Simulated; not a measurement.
# OsF6K, PBE with spin-orbit coupling: a self-consistent calculation at fixed positions

Program: an electronic-structure code (development build), plane waves with its own PAW datasets. The cell matches entry 4031639 of the Crystallography Open Database, at 1.049 times its volume per atom.

## Input

Lengths are in Å, energies in eV and positions fractional. Keys for the starting density, mixing and convergence are left out.

```yaml
crystal:
  lattice:
    - [5.071107, 0.0, 0.0]
    - [-0.633822, 5.031339, 0.0]
    - [-0.633822, -0.718673, 4.979754]
  atoms:
    - { symbol: Os, position: [0.0, 0.0, 0.0], spin: 2, spin_axis: [-0.12499, -0.14172, 0.98198] }
    - { symbol: F, position: [0.717, 0.789, 0.103] }
    - { symbol: F, position: [0.103, 0.717, 0.789] }
    - { symbol: F, position: [0.789, 0.103, 0.717] }
    - { symbol: F, position: [0.283, 0.211, 0.897] }
    - { symbol: F, position: [0.897, 0.283, 0.211] }
    - { symbol: F, position: [0.211, 0.897, 0.283] }
    - { symbol: K, position: [0.5, 0.5, 0.5] }
kpoints:
  mp_grid: { grid: [4, 4, 4], shift: [0.0, 0.0, 0.0] }
magnetization:
  noncollinear: true
  spin_orbit: true
scf:
  occupations: { method: cold, width: 0.0838 }
hamiltonian:
  pseudopotentials: { kind: paw_fr }
  xc: pbe
basis:
  ecutwfc: 420
```

## Result

- Free energy: -17802.2545 eV per cell, -2225.2818 eV per atom (its zero depends on the PAW datasets)
- Energy extrapolated to zero smearing: -17802.2545 eV per cell
- Valence electrons: 67
- k-points at the start of the run: 36
- Spin: spinor wavefunctions
- Total spin moment of the cell: about (1.4, 1.6, 1.8) μB

Electrons near each atom are the smooth valence density's integral over a sphere (radii in Å: Os 1.40, F 0.96, K 1.40). The spheres may overlap, only waves up to 11 Å⁻¹ are summed, and the values aren't ionic charges. The spin moments are the program's own, under a smooth weight round each atom that overlaps its neighbours', so an atom can show some of a neighbour's spin and they needn't add up to the total.

| Atom | Electrons | Spin moment (x, y, z), μB |
|---|---|---|
| Os 1 | 16.22 | 0.82, 0.94, 1.08 |
| F 2 | 6.76 | 0.14, 0.16, 0.20 |
| F 3 | 6.76 | 0.15, 0.16, 0.18 |
| F 4 | 6.76 | 0.14, 0.17, 0.18 |
| F 5 | 6.76 | 0.14, 0.16, 0.20 |
| F 6 | 6.76 | 0.15, 0.16, 0.18 |
| F 7 | 6.76 | 0.14, 0.17, 0.18 |
| K 8 | 7.78 | 0.00, 0.00, 0.00 |

Long-wave Fourier components of the smooth valence density, as its integral over the cell times exp(-iG·r), in electrons:

| h k l | d, Å | Re | Im |
|---|---|---|---|
| 0 0 1 | 4.980 | 16.2 | 0.00 |
| 1 0 0 | 4.980 | 16.2 | 0.00 |
| 0 1 0 | 4.980 | 16.2 | 0.00 |
| 1 0 -1 | 3.803 | 13.6 | 0.00 |
| 0 1 -1 | 3.803 | 13.6 | 0.00 |
| 1 -1 0 | 3.803 | 13.6 | 0.00 |
| 0 1 1 | 3.294 | 17.3 | 0.00 |
| 1 0 1 | 3.294 | 17.3 | 0.00 |
| 1 1 0 | 3.294 | 17.3 | 0.00 |
| 1 -1 -1 | 3.023 | 10.5 | 0.00 |
| 1 -1 1 | 3.023 | 10.5 | 0.00 |
| 1 1 -1 | 3.023 | 10.5 | 0.00 |
| 1 1 1 | 2.536 | -19.8 | 0.00 |
| 0 0 2 | 2.490 | -3.45 | 0.00 |

This state isn't known to be the ground state.
